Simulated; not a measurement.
# InKRb2P6, a composed functional: a self-consistent calculation at fixed positions

Program: an electronic-structure code (development build), plane waves with its own PAW datasets. The cell is a known structure type with other elements put in, then strained and with its atoms displaced. It was generated, and needn't be a real material.

## Input

Lengths are in Å, energies in eV and positions fractional. Keys for the starting density, mixing and convergence are left out.

```yaml
crystal:
  lattice:
    - [0.043091, 4.662827, 4.644427]
    - [4.770644, -0.192517, 4.880035]
    - [4.61476, 4.74255, -0.036632]
  atoms:
    - { symbol: In, position: [0.986386, 0.996459, 0.012619] }
    - { symbol: K, position: [0.499973, 0.499353, 0.498271] }
    - { symbol: Rb, position: [0.248416, 0.249215, 0.244536] }
    - { symbol: Rb, position: [0.754932, 0.752777, 0.746299] }
    - { symbol: P, position: [0.223367, 0.232526, 0.769142] }
    - { symbol: P, position: [0.778295, 0.765114, 0.228558] }
    - { symbol: P, position: [0.773592, 0.234205, 0.231897] }
    - { symbol: P, position: [0.240249, 0.77227, 0.759283] }
    - { symbol: P, position: [0.219548, 0.773428, 0.232876] }
    - { symbol: P, position: [0.774458, 0.221243, 0.76971] }
kpoints:
  mp_grid: { grid: [4, 3, 4], shift: [0.5, 0.0, 0.5] }
magnetization:
  spin_polarized: false
scf:
  occupations: { method: fermi_dirac }
  lower_state_search: "off"
hamiltonian:
  pseudopotentials: { kind: paw }
  xc: { exchange: r2scan, correlation: pbe }
basis:
  ecutwfc: 500
```

## Result

- Free energy: -18249.6219 eV per cell, -1824.9622 eV per atom (its zero depends on the PAW datasets)
- Energy extrapolated to zero smearing: -18249.5113 eV per cell
- Valence electrons: 70
- k-points at the start of the run: 24
- Spin: not polarised

Electrons near each atom are the smooth valence density's integral over a sphere (radii in Å: In 1.40, K 1.40, Rb 1.40, P 1.39). The spheres may overlap, only waves up to 11 Å⁻¹ are summed, and the values aren't ionic charges.

| Atom | Electrons |
|---|---|
| In 1 | 13.09 |
| K 2 | 8.35 |
| Rb 3 | 7.55 |
| Rb 4 | 7.55 |
| P 5 | 4.39 |
| P 6 | 4.61 |
| P 7 | 4.57 |
| P 8 | 4.44 |
| P 9 | 4.50 |
| P 10 | 4.48 |

Long-wave Fourier components of the smooth valence density, as its integral over the cell times exp(-iG·r), in electrons:

| h k l | d, Å | Re | Im |
|---|---|---|---|
| 0 1 0 | 5.707 | 6.45 | 0.22 |
| 0 0 1 | 5.461 | 5.84 | -0.93 |
| 1 1 1 | 5.412 | 5.60 | 0.21 |
| 1 0 0 | 5.345 | 6.87 | 0.92 |
| 1 0 1 | 4.792 | 11.1 | -0.26 |
| 1 1 0 | 4.772 | 11.0 | 1.13 |
| 0 1 1 | 4.667 | 10.8 | -0.64 |
| 0 1 -1 | 3.480 | 19.6 | 0.14 |
| 1 2 1 | 3.407 | 19.2 | 0.96 |
| 1 -1 0 | 3.381 | 19.2 | 0.49 |
| 1 1 2 | 3.307 | 18.7 | 0.13 |
| 2 1 1 | 3.290 | 18.8 | 0.49 |
| 1 0 -1 | 3.270 | 18.6 | 1.38 |
| 1 2 0 | 2.959 | 1.77 | 0.88 |

This state isn't known to be the ground state.
